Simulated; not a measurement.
# Mo2Br6, r2SCAN: a self-consistent calculation at fixed positions

Program: an electronic-structure code (development build), plane waves with its own PAW datasets. The cell is a known structure type with other elements put in, at an estimated volume. It was generated, and needn't be a real material.

## Input

Lengths are in Å, energies in eV and positions fractional. Keys for the starting density, mixing and convergence are left out.

```yaml
crystal:
  lattice:
    - [3.165429, 5.063544, 0.0]
    - [3.165429, -5.063544, 0.0]
    - [4.293033, 0.0, -6.223114]
  atoms:
    - { symbol: Mo, position: [0.1417, 0.8583, 0.0] }
    - { symbol: Mo, position: [0.8583, 0.1417, 0.0] }
    - { symbol: Br, position: [0.672, 0.332, 0.777] }
    - { symbol: Br, position: [0.668, 0.328, 0.223] }
    - { symbol: Br, position: [0.328, 0.668, 0.223] }
    - { symbol: Br, position: [0.332, 0.672, 0.777] }
    - { symbol: Br, position: [0.008, 0.008, 0.726] }
    - { symbol: Br, position: [0.992, 0.992, 0.274] }
kpoints:
  mp_grid: { grid: [4, 4, 3], shift: [0.0, 0.0, 0.5] }
magnetization:
  spin_polarized: false
scf:
  occupations: { method: fermi_dirac, width: 0.096 }
  lower_state_search: "off"
hamiltonian:
  pseudopotentials: { kind: paw }
  xc: r2scan
basis:
  ecutwfc: 500
```

## Result

- Free energy: -26696.7883 eV per cell, -3337.0985 eV per atom (its zero depends on the PAW datasets)
- Energy extrapolated to zero smearing: -26696.7221 eV per cell
- Valence electrons: 70
- k-points at the start of the run: 17
- Spin: not polarised

Electrons near each atom are the smooth valence density's integral over a sphere (radii in Å: Mo 1.40, Br 1.40). The spheres may overlap, only waves up to 11 Å⁻¹ are summed, and the values aren't ionic charges.

| Atom | Electrons |
|---|---|
| Mo 1 | 12.59 |
| Mo 2 | 12.59 |
| Br 3 | 6.18 |
| Br 4 | 6.18 |
| Br 5 | 6.18 |
| Br 6 | 6.18 |
| Br 7 | 6.21 |
| Br 8 | 6.21 |

Long-wave Fourier components of the smooth valence density, as the integral over the cell of the density times exp(-iG·r), in electrons:

| h k l | d, Å | Re | Im |
|---|---|---|---|
| 0 0 1 | 6.223 | 25.9 | 0.00 |
| 0 1 1 | 5.173 | 11.1 | 0.00 |
| 1 0 1 | 5.173 | 11.1 | 0.00 |
| 1 -1 0 | 5.064 | -5.29 | 0.00 |
| 0 1 0 | 4.634 | 13.5 | 0.00 |
| 1 0 0 | 4.634 | 13.5 | 0.00 |
| 1 -1 1 | 3.928 | -6.50 | 0.00 |
| 1 -1 -1 | 3.928 | -6.50 | 0.00 |
| 0 1 2 | 3.539 | 10.6 | 0.00 |
| 1 0 2 | 3.539 | 10.6 | 0.00 |
| 1 1 1 | 3.115 | 18.0 | 0.00 |
| 0 0 2 | 3.112 | -1.28 | 0.00 |
| 0 1 -1 | 3.051 | 7.78 | 0.00 |
| 1 0 -1 | 3.051 | 7.78 | 0.00 |

This state isn't known to be the ground state.
